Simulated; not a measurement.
# Hg4S4Cu4Cl4, r2SCAN: a self-consistent calculation at fixed positions

Program: an electronic-structure code (development build), plane waves with its own PAW datasets. The cell is a crystal's, with a point defect. It was generated, and needn't be a real material. It carries a charge of -1 e.

## Input

Lengths are in Å, energies in eV and positions fractional. Keys for the starting density, mixing and convergence are left out.

```yaml
crystal:
  lattice:
    - [9.564041, -0.001954, 0.020744]
    - [-0.00175, 8.823804, 0.130681]
    - [0.00861, 0.060558, 3.929429]
  atoms:
    - { symbol: Hg, position: [0.25153, 0.720661, 0.488697] }
    - { symbol: Hg, position: [0.751342, 0.279574, 0.500128] }
    - { symbol: S, position: [0.006068, 0.725201, 0.491918] }
    - { symbol: S, position: [0.993636, 0.276939, 0.511176] }
    - { symbol: S, position: [0.51031, 0.277964, 0.495825] }
    - { symbol: S, position: [0.489858, 0.725231, 0.491866] }
    - { symbol: Cu, position: [0.503692, 0.501141, 0.4942] }
    - { symbol: Hg, position: [0.000892, 0.503837, 0.50642] }
    - { symbol: Cl, position: [0.2525, 0.05225, 0.996499] }
    - { symbol: Cl, position: [0.749063, 0.951299, 0.010048] }
    - { symbol: Cl, position: [0.247748, 0.47483, 0.005218] }
    - { symbol: Cl, position: [0.749134, 0.524713, 0.001546] }
    - { symbol: Cu, position: [0.082039, 0.30513, 0.000938] }
    - { symbol: Cu, position: [0.913893, 0.698762, 0.00612] }
    - { symbol: Cu, position: [0.58117, 0.692975, 0.002349] }
    - { symbol: Hg, position: [0.418927, 0.302443, 0.998622] }
kpoints:
  mp_grid: { grid: [2, 2, 5], shift: [0.5, 0.5, 0.5] }
magnetization:
  spin_polarized: false
scf:
  occupations: { method: fermi_dirac }
  lower_state_search: "off"
hamiltonian:
  pseudopotentials: { kind: paw }
  xc: r2scan
total_charge: -1
basis:
  ecutwfc: 500
```

## Result

- Free energy: -89781.1816 eV per cell, -5611.3239 eV per atom (its zero depends on the PAW datasets)
- Energy extrapolated to zero smearing: -89781.1222 eV per cell
- Valence electrons: 209
- k-points at the start of the run: 10
- Spin: not polarised

Electrons near each atom are the smooth valence density's integral over a sphere (radii in Å: Hg 1.40, S 1.32, Cu 1.40, Cl 1.28). The spheres may overlap, only waves up to 11 Å⁻¹ are summed, and the values aren't ionic charges.

| Atom | Electrons |
|---|---|
| Hg 1 | 18.81 |
| Hg 2 | 18.83 |
| S 3 | 6.39 |
| S 4 | 6.28 |
| S 5 | 6.34 |
| S 6 | 5.96 |
| Cu 7 | 19.48 |
| Hg 8 | 19.70 |
| Cl 9 | 6.20 |
| Cl 10 | 6.17 |
| Cl 11 | 6.55 |
| Cl 12 | 6.45 |
| Cu 13 | 19.09 |
| Cu 14 | 19.02 |
| Cu 15 | 18.98 |
| Hg 16 | 19.28 |

Long-wave Fourier components of the smooth valence density, as the integral over the cell of the density times exp(-iG·r), in electrons:

| h k l | d, Å | Re | Im |
|---|---|---|---|
| 1 0 0 | 9.564 | -0.40 | 0.57 |
| 0 1 0 | 8.821 | -72.1 | 0.06 |
| 1 -1 0 | 6.486 | 3.21 | -0.42 |
| 1 1 0 | 6.482 | -2.69 | -0.47 |
| 2 0 0 | 4.782 | 30.3 | -0.60 |
| 0 2 0 | 4.410 | -45.2 | -1.47 |
| 2 -1 0 | 4.205 | -37.7 | 1.51 |
| 2 1 0 | 4.203 | -41.4 | 2.43 |
| 1 -2 0 | 4.006 | -7.80 | -1.75 |
| 1 2 0 | 4.004 | 3.53 | 1.30 |
| 0 0 1 | 3.928 | 6.30 | -2.46 |
| 1 0 1 | 3.639 | 2.10 | 1.71 |
| 0 1 1 | 3.629 | 19.2 | 1.30 |
| 1 0 -1 | 3.628 | 2.72 | -0.26 |

This state isn't known to be the ground state.
